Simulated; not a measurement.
# RbScS2, PBE: a self-consistent calculation at fixed positions

Program: an electronic-structure code (development build), plane waves with its own PAW datasets. The cell is strained, with displaced atoms. It was generated, and needn't be a real material.

## Input

Lengths are in Å, energies in eV and positions fractional. Keys for the starting density, mixing and convergence are left out.

```yaml
crystal:
  lattice:
    - [1.865335, 3.262337, -0.011602]
    - [-1.888227, 3.275554, 0.028154]
    - [-0.070762, -2.160451, 7.515285]
  atoms:
    - { symbol: Rb, position: [0.027163, 0.971548, 0.017482] }
    - { symbol: Sc, position: [0.54882, 0.492153, 0.516387] }
    - { symbol: S, position: [0.250131, 0.189602, 0.676944] }
    - { symbol: S, position: [0.708144, 0.744095, 0.352465] }
kpoints:
  mp_grid: { grid: [6, 6, 3], shift: [0.0, 0.5, 0.0] }
magnetization:
  spin_polarized: false
scf:
  occupations: { method: fermi_dirac }
  lower_state_search: "off"
hamiltonian:
  pseudopotentials: { kind: paw }
  xc: pbe
basis:
  ecutwfc: 420
```

## Result

- Free energy: -7212.7910 eV per cell, -1803.1977 eV per atom (its zero depends on the PAW datasets)
- Energy extrapolated to zero smearing: -7212.7910 eV per cell
- Valence electrons: 32
- k-points at the start of the run: 54
- Spin: not polarised

Electrons near each atom are the smooth valence density's integral over a sphere (radii in Å: Rb 1.40, Sc 1.40, S 1.32). The spheres may overlap, only waves up to 11 Å⁻¹ are summed, and the values aren't ionic charges.

| Atom | Electrons |
|---|---|
| Rb 1 | 7.49 |
| Sc 2 | 10.05 |
| S 3 | 5.50 |
| S 4 | 5.60 |

Long-wave Fourier components of the smooth valence density, as its integral over the cell times exp(-iG·r), in electrons:

| h k l | d, Å | Re | Im |
|---|---|---|---|
| 0 0 1 | 7.519 | -7.77 | 0.70 |
| 0 0 2 | 3.760 | 9.02 | -2.03 |
| 0 1 0 | 3.240 | -1.17 | 0.71 |
| 1 1 -1 | 3.233 | 0.69 | 2.89 |
| 1 0 0 | 3.205 | -2.67 | 1.16 |
| 1 1 0 | 3.144 | 5.27 | -3.67 |
| 1 0 -1 | 3.132 | 6.40 | -2.64 |
| 0 1 -1 | 3.119 | 5.53 | 0.61 |
| 0 1 1 | 2.851 | 13.7 | 0.37 |
| 1 1 -2 | 2.822 | 11.7 | 1.74 |
| 1 0 1 | 2.794 | 13.5 | -3.25 |
| 1 0 -2 | 2.654 | 1.60 | 2.02 |
| 1 1 1 | 2.653 | 0.39 | 2.31 |
| 0 1 -2 | 2.619 | 0.75 | 1.19 |

This state isn't known to be the ground state.
